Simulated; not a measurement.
# F4W4O4H4, PBE: a self-consistent calculation at fixed positions

Program: an electronic-structure code (development build), plane waves with its own PAW datasets. The cell is a known structure type with other elements put in, then strained and with its atoms displaced. It was generated, and needn't be a real material.

## Input

Lengths are in Å, energies in eV and positions fractional. Keys for the starting density, mixing and convergence are left out.

```yaml
crystal:
  lattice:
    - [5.254843, -0.060047, 0.068609]
    - [-0.072225, 6.326699, -0.07259]
    - [-1.896723, -0.030849, 4.711918]
  atoms:
    - { symbol: F, position: [0.372477, 0.379986, 0.72882] }
    - { symbol: F, position: [0.133444, 0.882955, 0.274759] }
    - { symbol: F, position: [0.646499, 0.62041, 0.264204] }
    - { symbol: F, position: [0.857746, 0.114049, 0.734961] }
    - { symbol: W, position: [0.255421, 0.10688, 0.983438] }
    - { symbol: W, position: [0.263687, 0.634201, 0.020084] }
    - { symbol: W, position: [0.743841, 0.86741, 0.027276] }
    - { symbol: W, position: [0.767165, 0.384076, 0.015046] }
    - { symbol: O, position: [0.167256, 0.361558, 0.165339] }
    - { symbol: O, position: [0.343959, 0.872323, 0.811233] }
    - { symbol: O, position: [0.834534, 0.619854, 0.815566] }
    - { symbol: O, position: [0.680135, 0.138318, 0.204279] }
    - { symbol: H, position: [0.196479, 0.368504, 0.371634] }
    - { symbol: H, position: [0.292135, 0.868954, 0.630208] }
    - { symbol: H, position: [0.795868, 0.616825, 0.626086] }
    - { symbol: H, position: [0.704399, 0.142262, 0.386536] }
kpoints:
  mp_grid: { grid: [4, 3, 4], shift: [0.5, 0.5, 0.5] }
magnetization:
  spin_polarized: false
scf:
  occupations: { method: fermi_dirac }
  lower_state_search: "off"
hamiltonian:
  pseudopotentials: { kind: paw }
  xc: pbe
basis:
  ecutwfc: 420
```

## Result

- Free energy: -47088.3318 eV per cell, -2943.0207 eV per atom (its zero depends on the PAW datasets)
- Energy extrapolated to zero smearing: -47088.1590 eV per cell
- Valence electrons: 112
- k-points at the start of the run: 24
- Spin: not polarised

Electrons near each atom are the smooth valence density's integral over a sphere (radii in Å: F 0.96, W 1.40, O 0.95, H 0.66). The spheres may overlap, only waves up to 11 Å⁻¹ are summed, and the values aren't ionic charges.

| Atom | Electrons |
|---|---|
| F 1 | 6.74 |
| F 2 | 6.79 |
| F 3 | 6.83 |
| F 4 | 6.76 |
| W 5 | 13.10 |
| W 6 | 13.00 |
| W 7 | 13.02 |
| W 8 | 13.15 |
| O 9 | 6.08 |
| O 10 | 6.28 |
| O 11 | 6.14 |
| O 12 | 6.14 |
| H 13 | 0.96 |
| H 14 | 1.40 |
| H 15 | 1.23 |
| H 16 | 1.30 |

Long-wave Fourier components of the smooth valence density, as its integral over the cell times exp(-iG·r), in electrons:

| h k l | d, Å | Re | Im |
|---|---|---|---|
| 0 1 0 | 6.324 | 0.53 | 1.70 |
| 1 0 0 | 4.899 | -0.45 | 1.02 |
| 0 0 1 | 4.735 | 44.9 | -2.84 |
| 1 0 -1 | 4.261 | -2.91 | 0.63 |
| 1 -1 0 | 3.929 | 2.84 | -1.00 |
| 0 1 -1 | 3.832 | -3.88 | 0.74 |
| 1 1 0 | 3.819 | 3.94 | -3.54 |
| 0 1 1 | 3.751 | 2.66 | 2.25 |
| 1 -1 -1 | 3.543 | -4.38 | -0.03 |
| 1 1 -1 | 3.524 | -4.79 | -2.64 |
| 0 2 0 | 3.162 | 1.51 | 0.19 |
| 1 0 1 | 2.918 | 2.13 | -1.42 |
| 1 -2 0 | 2.693 | -4.79 | -0.44 |
| 1 -1 1 | 2.682 | -3.17 | 0.55 |

This state isn't known to be the ground state.
